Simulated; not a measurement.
# Pr3InO, PBE: a self-consistent calculation at fixed positions

Program: an electronic-structure code (development build), plane waves with its own PAW datasets. The cell is strained, with displaced atoms. It was generated, and needn't be a real material.

## Input

Lengths are in Å, energies in eV and positions fractional. Keys for the starting density, mixing and convergence are left out.

```yaml
crystal:
  lattice:
    - [4.88713, -0.002925, -0.005301]
    - [-0.002925, 4.863303, -0.009368]
    - [-0.005301, -0.009368, 4.85224]
  atoms:
    - { symbol: Pr, position: [0.987362, 0.505907, 0.554664], spin: 2.0 }
    - { symbol: Pr, position: [0.487491, 0.998358, 0.52138], spin: 2.0 }
    - { symbol: Pr, position: [0.523128, 0.509023, 0.010656], spin: 2.0 }
    - { symbol: In, position: [0.981432, 0.018282, 0.996015] }
    - { symbol: O, position: [0.523616, 0.515451, 0.523559] }
kpoints:
  mp_grid: { grid: [4, 4, 4], shift: [0.5, 0.5, 0.0] }
magnetization:
  spin_polarized: true
scf:
  occupations: { method: cold, width: 0.1078 }
hamiltonian:
  pseudopotentials: { kind: paw }
  xc: pbe
basis:
  ecutwfc: 420
```

## Result

- Free energy: -26972.8818 eV per cell, -5394.5764 eV per atom (its zero depends on the PAW datasets)
- Energy extrapolated to zero smearing: -26972.8865 eV per cell
- Valence electrons: 58
- k-points at the start of the run: 32
- Spin: collinear
- Total spin moment of the cell: about 7.3 μB

Electrons near each atom are the smooth valence density's integral over a sphere (radii in Å: Pr 1.40, In 1.40, O 0.95). The spheres may overlap, only waves up to 11 Å⁻¹ are summed, and the values aren't ionic charges. The spin moments are the program's own, from other spheres that don't overlap.

| Atom | Electrons | Spin moment, μB |
|---|---|---|
| Pr 1 | 10.63 | 1.99 |
| Pr 2 | 10.59 | 2.04 |
| Pr 3 | 10.61 | 2.04 |
| In 4 | 11.59 | -0.04 |
| O 5 | 5.73 | -0.05 |

Long-wave Fourier components of the smooth valence density, as its integral over the cell times exp(-iG·r), in electrons:

| h k l | d, Å | Re | Im |
|---|---|---|---|
| 1 0 0 | 4.887 | -3.98 | 3.38 |
| 0 1 0 | 4.863 | -4.08 | 0.28 |
| 0 0 1 | 4.852 | -3.38 | 4.77 |
| 1 -1 0 | 3.449 | 6.35 | -0.14 |
| 1 0 -1 | 3.447 | 7.01 | -0.03 |
| 1 1 0 | 3.445 | 6.33 | -3.40 |
| 0 1 -1 | 3.442 | 6.21 | 0.04 |
| 1 0 1 | 3.440 | 6.61 | 2.55 |
| 0 1 1 | 3.428 | 6.02 | -2.77 |
| 1 1 -1 | 2.815 | 17.6 | 2.60 |
| 1 -1 1 | 2.813 | 17.8 | 0.38 |
| 1 -1 -1 | 2.810 | 17.3 | 4.19 |
| 1 1 1 | 2.804 | 17.9 | -1.24 |
| 2 0 0 | 2.444 | 21.3 | 0.38 |

A later search on this cell and these settings reached a state 3.0 meV per atom lower, so the state above isn't the ground state. An open f shell has many self-consistent states, and a run often ends in a higher one.
